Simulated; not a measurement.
# SmRh3Si2, r2SCAN: a self-consistent calculation at fixed positions

Program: an electronic-structure code (development build), plane waves with its own PAW datasets. The cell is a known structure type with other elements put in, at an estimated volume. It was generated, and needn't be a real material.

## Input

Lengths are in Å, energies in eV and positions fractional. Keys for the starting density, mixing and convergence are left out.

```yaml
crystal:
  lattice:
    - [5.885335, 0.0, 0.0]
    - [-2.942668, 5.096851, 0.0]
    - [0.0, 0.0, 3.371986]
  atoms:
    - { symbol: Sm, position: [0.0, 0.0, 0.0] }
    - { symbol: Rh, position: [0.5, 0.0, 0.5] }
    - { symbol: Rh, position: [0.5, 0.5, 0.5] }
    - { symbol: Rh, position: [0.0, 0.5, 0.5] }
    - { symbol: Si, position: [0.33333, 0.66667, 0.0] }
    - { symbol: Si, position: [0.66667, 0.33333, 0.0] }
kpoints:
  mp_grid: { grid: [4, 4, 5], shift: [0.0, 0.0, 0.5] }
magnetization:
  spin_polarized: false
scf:
  occupations: { method: gaussian, width: 0.0548 }
  lower_state_search: standard
hamiltonian:
  pseudopotentials: { kind: paw }
  xc: r2scan
basis:
  ecutwfc: 500
```

## Result

- Free energy: -28782.7405 eV per cell, -4797.1234 eV per atom (its zero depends on the PAW datasets)
- Energy extrapolated to zero smearing: -28782.7333 eV per cell
- Valence electrons: 75
- k-points at the start of the run: 42 (the crystal's symmetry wasn't imposed)
- Spin: not polarised

Electrons near each atom are the smooth valence density's integral over a sphere (radii in Å: Sm 1.40, Rh 1.40, Si 1.40). The spheres may overlap, only waves up to 11 Å⁻¹ are summed, and the values aren't ionic charges.

| Atom | Electrons |
|---|---|
| Sm 1 | 13.64 |
| Rh 2 | 16.54 |
| Rh 3 | 16.54 |
| Rh 4 | 16.54 |
| Si 5 | 3.97 |
| Si 6 | 3.97 |

Long-wave Fourier components of the smooth valence density, as the integral over the cell of the density times exp(-iG·r), in electrons:

| h k l | d, Å | Re | Im |
|---|---|---|---|
| 0 1 0 | 5.097 | -4.49 | 0.00 |
| 1 -1 0 | 5.097 | -4.49 | 0.00 |
| 1 0 0 | 5.097 | -4.48 | 0.00 |
| 0 0 1 | 3.372 | -22.7 | 0.00 |
| 1 -2 0 | 2.943 | -0.24 | 0.00 |
| 1 1 0 | 2.943 | -0.23 | 0.00 |
| 2 -1 0 | 2.943 | -0.23 | 0.00 |
| 0 1 1 | 2.812 | 17.4 | 0.00 |
| 0 1 -1 | 2.812 | 17.4 | 0.00 |
| 1 -1 1 | 2.812 | 17.4 | 0.00 |
| 1 -1 -1 | 2.812 | 17.4 | 0.00 |
| 1 0 1 | 2.812 | 17.4 | 0.00 |
| 1 0 -1 | 2.812 | 17.4 | 0.00 |
| 0 2 0 | 2.548 | 34.1 | 0.00 |

This state isn't known to be the ground state. Spin polarisation was switched off, and a magnetic state may lie much lower.
